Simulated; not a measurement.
# GdPb3, PBE: a self-consistent calculation at fixed positions

Program: an electronic-structure code (development build), plane waves with its own PAW datasets. The cell is a known structure type with other elements put in, then strained and with its atoms displaced. It was generated, and needn't be a real material.

## Input

Lengths are in Å, energies in eV and positions fractional. Keys for the starting density, mixing and convergence are left out.

```yaml
crystal:
  lattice:
    - [4.832362, -0.065882, -0.037713]
    - [-0.065882, 4.714302, -0.070777]
    - [-0.037713, -0.070777, 4.4913]
  atoms:
    - { symbol: Gd, position: [0.004626, 0.979641, 0.008454] }
    - { symbol: Pb, position: [0.007535, 0.501001, 0.513136] }
    - { symbol: Pb, position: [0.496827, 0.010993, 0.517434] }
    - { symbol: Pb, position: [0.510832, 0.487046, 0.98636] }
kpoints:
  mp_grid: { grid: [4, 4, 4], shift: [0.0, 0.0, 0.0] }
magnetization:
  spin_polarized: false
scf:
  occupations: { method: fermi_dirac }
  lower_state_search: "off"
hamiltonian:
  pseudopotentials: { kind: paw }
  xc: pbe
basis:
  ecutwfc: 420
```

## Result

- Free energy: -45045.5569 eV per cell, -11261.3892 eV per atom (its zero depends on the PAW datasets)
- Energy extrapolated to zero smearing: -45045.1512 eV per cell
- Valence electrons: 60
- k-points at the start of the run: 36
- Spin: not polarised

Electrons near each atom are the smooth valence density's integral over a sphere (radii in Å: Gd 1.40, Pb 1.40). The spheres may overlap, only waves up to 11 Å⁻¹ are summed, and the values aren't ionic charges.

| Atom | Electrons |
|---|---|
| Gd 1 | 15.94 |
| Pb 2 | 12.14 |
| Pb 3 | 12.14 |
| Pb 4 | 12.14 |

Long-wave Fourier components of the smooth valence density, as the integral over the cell of the density times exp(-iG·r), in electrons:

| h k l | d, Å | Re | Im |
|---|---|---|---|
| 1 0 0 | 4.830 | 3.52 | -0.40 |
| 0 1 0 | 4.711 | 3.38 | 0.28 |
| 0 0 1 | 4.489 | 3.47 | 2.12 |
| 1 -1 0 | 3.421 | 2.96 | -3.50 |
| 1 1 0 | 3.326 | 3.06 | 2.09 |
| 1 0 -1 | 3.316 | 3.14 | 2.30 |
| 0 1 -1 | 3.302 | 2.90 | 2.37 |
| 1 0 1 | 3.261 | 3.07 | -0.73 |
| 0 1 1 | 3.201 | 3.20 | 0.23 |
| 1 -1 1 | 2.735 | 29.6 | -3.42 |
| 1 1 -1 | 2.717 | 29.5 | 1.57 |
| 1 -1 -1 | 2.707 | 29.2 | -0.96 |
| 1 1 1 | 2.631 | 28.3 | -0.82 |
| 2 0 0 | 2.415 | 25.6 | -1.59 |

This state isn't known to be the ground state. Spin polarisation was switched off, and a magnetic state may lie much lower.
